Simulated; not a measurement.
# Ga2Tl2Se4, a composed functional: a self-consistent calculation at fixed positions

Program: an electronic-structure code (development build), plane waves with its own PAW datasets. The cell is a crystal's, with a point defect. It was generated, and needn't be a real material. It carries a charge of +2 e.

## Input

Lengths are in Å, energies in eV and positions fractional. Keys for the starting density, mixing and convergence are left out.

```yaml
crystal:
  lattice:
    - [-0.169882, -0.187607, 6.032632]
    - [3.87215, -3.987046, 3.027438]
    - [4.127355, 4.072369, -3.240631]
  atoms:
    - { symbol: Ga, position: [0.241261, 0.011511, 0.995843] }
    - { symbol: Tl, position: [0.743705, 0.023748, 0.991575] }
    - { symbol: Tl, position: [0.757787, 0.459523, 0.498861] }
    - { symbol: Ga, position: [0.186928, 0.549859, 0.478313] }
    - { symbol: Se, position: [0.661065, 0.504537, 0.803433] }
    - { symbol: Se, position: [0.18951, 0.183732, 0.517861] }
    - { symbol: Se, position: [0.321986, 0.543075, 0.176821] }
    - { symbol: Se, position: [0.810952, 0.855216, 0.50693] }
kpoints:
  mp_grid: { grid: [4, 3, 3], shift: [0.5, 0.0, 0.5] }
magnetization:
  spin_polarized: false
scf:
  occupations: { method: fermi_dirac }
  lower_state_search: "off"
hamiltonian:
  pseudopotentials: { kind: paw }
  xc: { exchange: { rpbe: 0.56, rpw86: 0.44 }, correlation: vwn5 }
total_charge: 2
basis:
  ecutwfc: 420
```

## Result

- Free energy: -52958.8124 eV per cell, -6619.8516 eV per atom (its zero depends on the PAW datasets)
- Energy extrapolated to zero smearing: -52958.7325 eV per cell
- Valence electrons: 114
- k-points at the start of the run: 18
- Spin: not polarised

Electrons near each atom are the smooth valence density's integral over a sphere (radii in Å: Ga 1.40, Tl 1.40, Se 1.40). The spheres may overlap, only waves up to 11 Å⁻¹ are summed, and the values aren't ionic charges.

| Atom | Electrons |
|---|---|
| Ga 1 | 11.45 |
| Tl 2 | 11.11 |
| Tl 3 | 11.87 |
| Ga 4 | 12.23 |
| Se 5 | 15.07 |
| Se 6 | 15.11 |
| Se 7 | 15.11 |
| Se 8 | 15.00 |

Long-wave Fourier components of the smooth valence density, as the integral over the cell of the density times exp(-iG·r), in electrons:

| h k l | d, Å | Re | Im |
|---|---|---|---|
| 0 0 1 | 5.657 | -17.2 | 2.11 |
| 0 1 0 | 5.550 | -12.6 | 0.92 |
| 1 0 -1 | 4.936 | 2.95 | -1.28 |
| 1 1 -1 | 4.923 | 0.34 | -0.95 |
| 1 1 0 | 4.687 | 1.49 | 0.69 |
| 1 0 0 | 4.645 | 1.89 | -2.20 |
| 0 1 1 | 3.995 | 18.8 | 2.11 |
| 0 1 -1 | 3.930 | 10.5 | -1.82 |
| 1 0 -2 | 3.190 | 33.7 | -3.95 |
| 1 1 -2 | 3.170 | -30.2 | 4.36 |
| 1 -1 -1 | 3.075 | -30.0 | -9.58 |
| 1 2 -1 | 3.066 | 37.9 | -6.58 |
| 1 2 0 | 3.020 | -39.8 | 4.01 |
| 2 1 -1 | 3.009 | 11.7 | -6.64 |

This state isn't known to be the ground state.
